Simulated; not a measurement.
# AgSb3, r2SCAN: a self-consistent calculation at fixed positions

Program: an electronic-structure code (development build), plane waves with its own PAW datasets. The cell is a known structure type with other elements put in, at an estimated volume. It was generated, and needn't be a real material.

## Input

Lengths are in Å, energies in eV and positions fractional. Keys for the starting density, mixing and convergence are left out.

```yaml
crystal:
  lattice:
    - [4.841124, 0.0, 0.0]
    - [0.0, 4.841124, 0.0]
    - [0.0, 0.0, 4.841124]
  atoms:
    - { symbol: Ag, position: [0.0, 0.0, 0.0] }
    - { symbol: Sb, position: [0.0, 0.5, 0.5] }
    - { symbol: Sb, position: [0.5, 0.0, 0.5] }
    - { symbol: Sb, position: [0.5, 0.5, 0.0] }
kpoints:
  mp_grid: { grid: [4, 4, 4], shift: [0.5, 0.5, 0.5] }
magnetization:
  spin_polarized: false
scf:
  occupations: { method: fermi_dirac }
  lower_state_search: "off"
hamiltonian:
  pseudopotentials: { kind: paw }
  xc: r2scan
basis:
  ecutwfc: 500
```

## Result

- Free energy: -27099.6194 eV per cell, -6774.9048 eV per atom (its zero depends on the PAW datasets)
- Energy extrapolated to zero smearing: -27099.5899 eV per cell
- Valence electrons: 64
- k-points at the start of the run: 4
- Spin: not polarised

Electrons near each atom are the smooth valence density's integral over a sphere (radii in Å: Ag 1.40, Sb 1.40). The spheres may overlap, only waves up to 11 Å⁻¹ are summed, and the values aren't ionic charges.

| Atom | Electrons |
|---|---|
| Ag 1 | 17.84 |
| Sb 2 | 12.86 |
| Sb 3 | 12.86 |
| Sb 4 | 12.86 |

Long-wave Fourier components of the smooth valence density, as its integral over the cell times exp(-iG·r), in electrons:

| h k l | d, Å | Re | Im |
|---|---|---|---|
| 0 0 1 | 4.841 | 4.17 | 0.00 |
| 0 1 0 | 4.841 | 4.17 | 0.00 |
| 1 0 0 | 4.841 | 4.17 | 0.00 |
| 0 1 1 | 3.423 | 4.03 | 0.00 |
| 0 1 -1 | 3.423 | 4.03 | 0.00 |
| 1 0 1 | 3.423 | 4.03 | 0.00 |
| 1 0 -1 | 3.423 | 4.03 | 0.00 |
| 1 1 0 | 3.423 | 4.03 | 0.00 |
| 1 -1 0 | 3.423 | 4.03 | 0.00 |
| 1 1 1 | 2.795 | 36.8 | 0.00 |
| 1 1 -1 | 2.795 | 36.8 | 0.00 |
| 1 -1 1 | 2.795 | 36.8 | 0.00 |
| 1 -1 -1 | 2.795 | 36.8 | 0.00 |
| 0 0 2 | 2.421 | 32.1 | 0.00 |

This state isn't known to be the ground state.
